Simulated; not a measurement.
# PbTiO3, PBE0: a self-consistent calculation at fixed positions

Program: an electronic-structure code (development build), plane waves with its own PAW datasets. The cell matches entry 2107528 of the Crystallography Open Database, at 1.035 times its volume per atom.

## Input

Lengths are in Å, energies in eV and positions fractional. Keys for the starting density, mixing and convergence are left out.

```yaml
crystal:
  lattice:
    - [3.9961107, 0.0, 0.0]
    - [0.0, 3.9961107, 0.0]
    - [0.0, 0.0, 4.06267377]
  atoms:
    - { symbol: Pb, position: [0.0, 0.0, 0.0] }
    - { symbol: Ti, position: [0.5, 0.5, 0.523] }
    - { symbol: O, position: [0.5, 0.5, 0.061] }
    - { symbol: O, position: [0.5, 0.0, 0.563] }
    - { symbol: O, position: [0.0, 0.5, 0.563] }
kpoints:
  mp_grid: { grid: [2, 2, 2], shift: [0, 0, 0] }
magnetization:
  spin_polarized: false
scf:
  occupations: { method: fermi_dirac }
hamiltonian:
  pseudopotentials: { kind: paw }
  xc: pbe0
basis:
  ecutwfc: 420
```

## Result

The hybrid ran on the mesh above. Its free energy and density were then corrected to a 5×5×5 mesh, by adding the change that a PBE run showed between the two meshes.

- Free energy: -16112.2191 eV per cell, -3222.4438 eV per atom (its zero depends on the PAW datasets)
- Valence electrons: 44
- k-points at the start of the run: 6
- Spin: not polarised

Electrons near each atom are the smooth valence density's integral over a sphere (radii in Å: Pb 1.40, Ti 1.40, O 0.95). The spheres may overlap, only waves up to 11 Å⁻¹ are summed, and the values aren't ionic charges.

| Atom | Electrons |
|---|---|
| Pb 1 | 11.73 |
| Ti 2 | 11.57 |
| O 3 | 5.70 |
| O 4 | 5.71 |
| O 5 | 5.71 |

Long-wave Fourier components of the smooth valence density, as its integral over the cell times exp(-iG·r), in electrons:

| h k l | d, Å | Re | Im |
|---|---|---|---|
| 0 0 1 | 4.063 | -3.81 | 3.26 |
| 0 1 0 | 3.996 | -4.31 | 0.00 |
| 1 0 0 | 3.996 | -4.31 | 0.00 |
| 0 1 1 | 2.849 | 9.70 | 0.67 |
| 0 1 -1 | 2.849 | 9.70 | -0.67 |
| 1 0 1 | 2.849 | 9.70 | 0.67 |
| 1 0 -1 | 2.849 | 9.70 | -0.67 |
| 1 1 0 | 2.826 | 9.35 | 0.00 |
| 1 -1 0 | 2.826 | 9.35 | 0.00 |
| 1 1 1 | 2.320 | 10.0 | -3.42 |
| 1 1 -1 | 2.320 | 10.0 | 3.42 |
| 1 -1 1 | 2.320 | 10.0 | -3.42 |
| 1 -1 -1 | 2.320 | 10.0 | 3.42 |
| 0 0 2 | 2.031 | 15.6 | -7.98 |

This state isn't known to be the ground state.
